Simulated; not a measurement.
# P2Si2, r2SCAN: a self-consistent calculation at fixed positions

Program: an electronic-structure code (development build), plane waves with its own PAW datasets. The cell is strained, with displaced atoms. It was generated, and needn't be a real material.

## Input

Lengths are in Å, energies in eV and positions fractional. Keys for the starting density, mixing and convergence are left out.

```yaml
crystal:
  lattice:
    - [-2.688517, 5.373773, 2.689111]
    - [2.69777, 0.000785, 2.696795]
    - [2.693895, 2.687245, 0.00466]
  atoms:
    - { symbol: P, position: [0.149663, 0.3626, 0.214171] }
    - { symbol: P, position: [0.639236, 0.890703, 0.193217] }
    - { symbol: Si, position: [0.98148, 0.053556, 0.954609] }
    - { symbol: Si, position: [0.480787, 0.519867, 0.022041] }
kpoints:
  mp_grid: { grid: [3, 6, 6], shift: [0.0, 0.0, 0.0] }
magnetization:
  spin_polarized: false
scf:
  occupations: { method: fermi_dirac }
  lower_state_search: "off"
hamiltonian:
  pseudopotentials: { kind: paw }
  xc: r2scan
basis:
  ecutwfc: 500
```

## Result

- Free energy: -2794.7273 eV per cell, -698.6818 eV per atom (its zero depends on the PAW datasets)
- Energy extrapolated to zero smearing: -2794.6845 eV per cell
- Valence electrons: 18
- k-points at the start of the run: 56
- Spin: not polarised

Electrons near each atom are the smooth valence density's integral over a sphere (radii in Å: P 1.39, Si 1.40). The spheres may overlap, only waves up to 11 Å⁻¹ are summed, and the values aren't ionic charges.

| Atom | Electrons |
|---|---|
| P 1 | 4.83 |
| P 2 | 4.81 |
| Si 3 | 3.51 |
| Si 4 | 3.64 |

Long-wave Fourier components of the smooth valence density, as its integral over the cell times exp(-iG·r), in electrons:

| h k l | d, Å | Re | Im |
|---|---|---|---|
| 1 0 0 | 6.208 | -0.21 | -0.18 |
| 0 1 1 | 3.251 | 0.00 | 0.21 |
| 0 1 0 | 3.249 | 0.18 | -0.51 |
| 1 0 1 | 3.241 | -0.45 | 0.75 |
| 1 1 1 | 3.111 | 1.66 | 3.73 |
| 1 -1 0 | 3.110 | 2.53 | 4.52 |
| 2 0 0 | 3.104 | 1.19 | -3.12 |
| 0 0 1 | 3.104 | 3.29 | -3.49 |
| 1 -1 -1 | 2.693 | -1.12 | 1.51 |
| 1 1 0 | 2.692 | -1.28 | 0.25 |
| 2 0 1 | 2.687 | -1.35 | 0.34 |
| 2 1 1 | 2.470 | 0.07 | 0.02 |
| 2 -1 0 | 2.470 | 0.09 | -0.20 |
| 1 0 -1 | 2.467 | 0.01 | -0.13 |

This state isn't known to be the ground state.
